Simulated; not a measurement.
# Rb4Ga4H8, PBE: a self-consistent calculation at fixed positions

Program: an electronic-structure code (development build), plane waves with its own PAW datasets. The cell is strained, with displaced atoms. It was generated, and needn't be a real material.

## Input

Lengths are in Å, energies in eV and positions fractional. Keys for the starting density, mixing and convergence are left out.

```yaml
crystal:
  lattice:
    - [7.55493, -0.065692, 0.004633]
    - [-0.039518, 4.501739, 0.068605]
    - [0.005933, 0.146068, 9.664766]
  atoms:
    - { symbol: Rb, position: [0.384489, 0.252304, 0.180711] }
    - { symbol: Rb, position: [0.116918, 0.765178, 0.702335] }
    - { symbol: Rb, position: [0.891354, 0.272058, 0.332246] }
    - { symbol: Rb, position: [0.604219, 0.748381, 0.834177] }
    - { symbol: Ga, position: [0.44181, 0.272271, 0.544943] }
    - { symbol: Ga, position: [0.052493, 0.734688, 0.047537] }
    - { symbol: Ga, position: [0.94758, 0.234972, 0.970832] }
    - { symbol: Ga, position: [0.585597, 0.753089, 0.471887] }
    - { symbol: H, position: [0.210006, 0.257428, 0.487955] }
    - { symbol: H, position: [0.27781, 0.742951, 0.991004] }
    - { symbol: H, position: [0.707939, 0.25968, 0.023389] }
    - { symbol: H, position: [0.764766, 0.732536, 0.520736] }
    - { symbol: H, position: [0.116554, 0.782928, 0.202107] }
    - { symbol: H, position: [0.397564, 0.240031, 0.720168] }
    - { symbol: H, position: [0.604217, 0.730468, 0.292464] }
    - { symbol: H, position: [0.916467, 0.272727, 0.78542] }
kpoints:
  mp_grid: { grid: [3, 4, 2], shift: [0.5, 0.5, 0.0] }
magnetization:
  spin_polarized: false
scf:
  occupations: { method: fermi_dirac }
  lower_state_search: "off"
hamiltonian:
  pseudopotentials: { kind: paw }
  xc: pbe
basis:
  ecutwfc: 420
```

## Result

- Free energy: -28331.1254 eV per cell, -1770.6953 eV per atom (its zero depends on the PAW datasets)
- Energy extrapolated to zero smearing: -28331.1254 eV per cell
- Valence electrons: 96
- k-points at the start of the run: 12
- Spin: not polarised

Electrons near each atom are the smooth valence density's integral over a sphere (radii in Å: Rb 1.40, Ga 1.40, H 0.66). The spheres may overlap, only waves up to 11 Å⁻¹ are summed, and the values aren't ionic charges.

| Atom | Electrons |
|---|---|
| Rb 1 | 7.46 |
| Rb 2 | 7.46 |
| Rb 3 | 7.45 |
| Rb 4 | 7.46 |
| Ga 5 | 12.10 |
| Ga 6 | 12.30 |
| Ga 7 | 12.10 |
| Ga 8 | 12.41 |
| H 9 | 0.62 |
| H 10 | 0.64 |
| H 11 | 0.62 |
| H 12 | 0.75 |
| H 13 | 0.68 |
| H 14 | 0.65 |
| H 15 | 0.64 |
| H 16 | 0.63 |

Long-wave Fourier components of the smooth valence density, as its integral over the cell times exp(-iG·r), in electrons:

| h k l | d, Å | Re | Im |
|---|---|---|---|
| 0 0 1 | 9.661 | 1.09 | 0.24 |
| 1 0 0 | 7.554 | 0.88 | 0.97 |
| 1 0 1 | 5.956 | 33.5 | -4.69 |
| 1 0 -1 | 5.946 | 31.7 | -0.36 |
| 0 0 2 | 4.831 | 24.2 | -2.07 |
| 0 1 0 | 4.500 | -1.95 | 0.11 |
| 0 1 1 | 4.127 | -6.25 | 2.11 |
| 1 0 2 | 4.073 | -18.5 | 5.07 |
| 1 0 -2 | 4.067 | 18.2 | 3.58 |
| 0 1 -1 | 4.032 | 8.91 | -0.15 |
| 1 -1 0 | 3.896 | 3.28 | 0.00 |
| 1 1 0 | 3.836 | -1.08 | 0.18 |
| 2 0 0 | 3.777 | 30.0 | -2.68 |
| 1 -1 -1 | 3.646 | -13.1 | -0.77 |

This state isn't known to be the ground state.
